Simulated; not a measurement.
# Dy2As2, r2SCAN: a self-consistent calculation at fixed positions

Program: an electronic-structure code (development build), plane waves with its own PAW datasets. The cell is strained, with displaced atoms. It was generated, and needn't be a real material.

## Input

Lengths are in Å, energies in eV and positions fractional. Keys for the starting density, mixing and convergence are left out.

```yaml
crystal:
  lattice:
    - [-2.878138, 0.007154, 2.84527]
    - [2.944769, -0.007588, 2.911901]
    - [-0.014742, 5.875146, -0.000434]
  atoms:
    - { symbol: Dy, position: [0.049093, 0.019938, 0.022545] }
    - { symbol: Dy, position: [0.533444, 0.505314, 0.493587] }
    - { symbol: As, position: [0.014095, 0.959061, 0.541185] }
    - { symbol: As, position: [0.470283, 0.525278, 0.968042] }
kpoints:
  mp_grid: { grid: [5, 4, 3], shift: [0.0, 0.5, 0.0] }
magnetization:
  spin_polarized: false
scf:
  occupations: { method: fermi_dirac, width: 0.0113 }
hamiltonian:
  pseudopotentials: { kind: paw }
  xc: r2scan
basis:
  ecutwfc: 500
```

## Result

- Free energy: -30961.5140 eV per cell, -7740.3785 eV per atom (its zero depends on the PAW datasets)
- Energy extrapolated to zero smearing: -30961.5005 eV per cell
- Valence electrons: 70
- k-points at the start of the run: 30
- Spin: not polarised

Electrons near each atom are the smooth valence density's integral over a sphere (radii in Å: Dy 1.40, As 1.40). The spheres may overlap, only waves up to 11 Å⁻¹ are summed, and the values aren't ionic charges.

| Atom | Electrons |
|---|---|
| Dy 1 | 17.84 |
| Dy 2 | 17.81 |
| As 3 | 14.27 |
| As 4 | 14.30 |

Long-wave Fourier components of the smooth valence density, as its integral over the cell times exp(-iG·r), in electrons:

| h k l | d, Å | Re | Im |
|---|---|---|---|
| 0 0 1 | 5.875 | 0.02 | 3.03 |
| 0 1 0 | 4.141 | -0.36 | 3.63 |
| 1 0 0 | 4.047 | -0.20 | -4.73 |
| 0 1 -1 | 3.391 | 7.42 | -2.36 |
| 0 1 1 | 3.379 | 4.89 | -3.95 |
| 1 0 1 | 3.338 | 5.18 | -8.60 |
| 1 0 -1 | 3.327 | 4.85 | -7.30 |
| 0 0 2 | 2.938 | 42.2 | -3.48 |
| 1 -1 0 | 2.911 | 42.9 | -4.38 |
| 1 1 0 | 2.878 | 42.4 | -6.10 |
| 1 -1 1 | 2.614 | -0.20 | 7.87 |
| 1 -1 -1 | 2.603 | 0.18 | 4.10 |
| 1 1 -1 | 2.585 | 0.65 | -5.36 |
| 1 1 1 | 2.584 | -1.75 | -0.98 |

This state isn't known to be the ground state.
